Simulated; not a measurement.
# Fe2Nb2O8, PBE +U: a self-consistent calculation at fixed positions

Program: an electronic-structure code (development build), plane waves with its own PAW datasets. The cell matches entry 2002236 of the Crystallography Open Database, at 0.996 times its volume per atom.

## Input

Lengths are in Å, energies in eV and positions fractional. Keys for the starting density, mixing and convergence are left out.

```yaml
crystal:
  lattice:
    - [6.14527586, 1.88282705, 0.0]
    - [6.14527586, -1.88282705, 0.0]
    - [1.98345419, 0.0, -6.25263345]
  symmetry: { detect: false, time_reversal: true }
  atoms:
    - { symbol: Fe, position: [0.1947, 0.1947, 0.2012], spin: 4.0 }
    - { symbol: Fe, position: [0.8053, 0.8053, 0.7988], spin: 4.0 }
    - { symbol: Nb, position: [0.1023, 0.1023, 0.7709], spin: 1.0 }
    - { symbol: Nb, position: [0.8977, 0.8977, 0.2291], spin: 1.0 }
    - { symbol: O, position: [0.262, 0.262, 0.854] }
    - { symbol: O, position: [0.738, 0.738, 0.146] }
    - { symbol: O, position: [0.362, 0.362, 0.201] }
    - { symbol: O, position: [0.638, 0.638, 0.799] }
    - { symbol: O, position: [0.058, 0.058, 0.131] }
    - { symbol: O, position: [0.942, 0.942, 0.869] }
    - { symbol: O, position: [0.135, 0.135, 0.489] }
    - { symbol: O, position: [0.865, 0.865, 0.511] }
kpoints:
  mp_grid: { grid: [5, 5, 3], shift: [0.0, 0.0, 0.5] }
magnetization:
  spin_polarized: true
scf:
  occupations: { method: fermi_dirac }
  lower_state_search: standard
hamiltonian:
  pseudopotentials: { kind: paw }
  xc: pbe
  hubbard:
    projectors: all-electron-ortho-atomic
    sites: [{ species: Nb, l: d, u_eff: 1.46 }]
basis:
  ecutwfc: 420
```

## Result

- Free energy: -22606.0446 eV per cell, -1883.8370 eV per atom (its zero depends on the PAW datasets)
- Energy extrapolated to zero smearing: -22605.9858 eV per cell
- Valence electrons: 106
- k-points at the start of the run: 38
- Spin: collinear
- Total spin moment of the cell: about 0.0 μB

Electrons near each atom are the smooth valence density's integral over a sphere (radii in Å: Fe 1.40, Nb 1.40, O 0.95). The spheres may overlap, only waves up to 11 Å⁻¹ are summed, and the values aren't ionic charges. The spin moments are the program's own, from other spheres that don't overlap.

| Atom | Electrons | Spin moment, μB |
|---|---|---|
| Fe 1 | 16.41 | 3.38 |
| Fe 2 | 16.41 | -3.38 |
| Nb 3 | 12.38 | -0.01 |
| Nb 4 | 12.38 | 0.01 |
| O 5 | 5.73 | -0.15 |
| O 6 | 5.73 | 0.15 |
| O 7 | 5.83 | 0.05 |
| O 8 | 5.83 | -0.05 |
| O 9 | 5.82 | 0.09 |
| O 10 | 5.82 | -0.09 |
| O 11 | 5.85 | 0.10 |
| O 12 | 5.85 | -0.10 |

Long-wave Fourier components of the smooth valence density, as its integral over the cell times exp(-iG·r), in electrons:

| h k l | d, Å | Re | Im |
|---|---|---|---|
| 0 0 1 | 6.253 | 18.2 | 0.00 |
| 1 1 0 | 5.858 | -21.9 | 0.00 |
| 1 1 1 | 5.116 | -1.11 | 0.00 |
| 1 1 -1 | 3.747 | -8.20 | 0.00 |
| 0 1 0 | 3.585 | 29.4 | 0.00 |
| 1 0 0 | 3.585 | 29.4 | 0.00 |
| 0 1 1 | 3.242 | -13.3 | 0.00 |
| 1 0 1 | 3.242 | -13.3 | 0.00 |
| 1 1 2 | 3.187 | 6.66 | 0.00 |
| 0 0 2 | 3.126 | -33.5 | 0.00 |
| 2 2 1 | 3.027 | 33.1 | 0.00 |
| 0 1 -1 | 2.993 | 15.7 | 0.00 |
| 1 0 -1 | 2.993 | 15.7 | 0.00 |
| 2 2 0 | 2.929 | -14.5 | 0.00 |

This state isn't known to be the ground state.
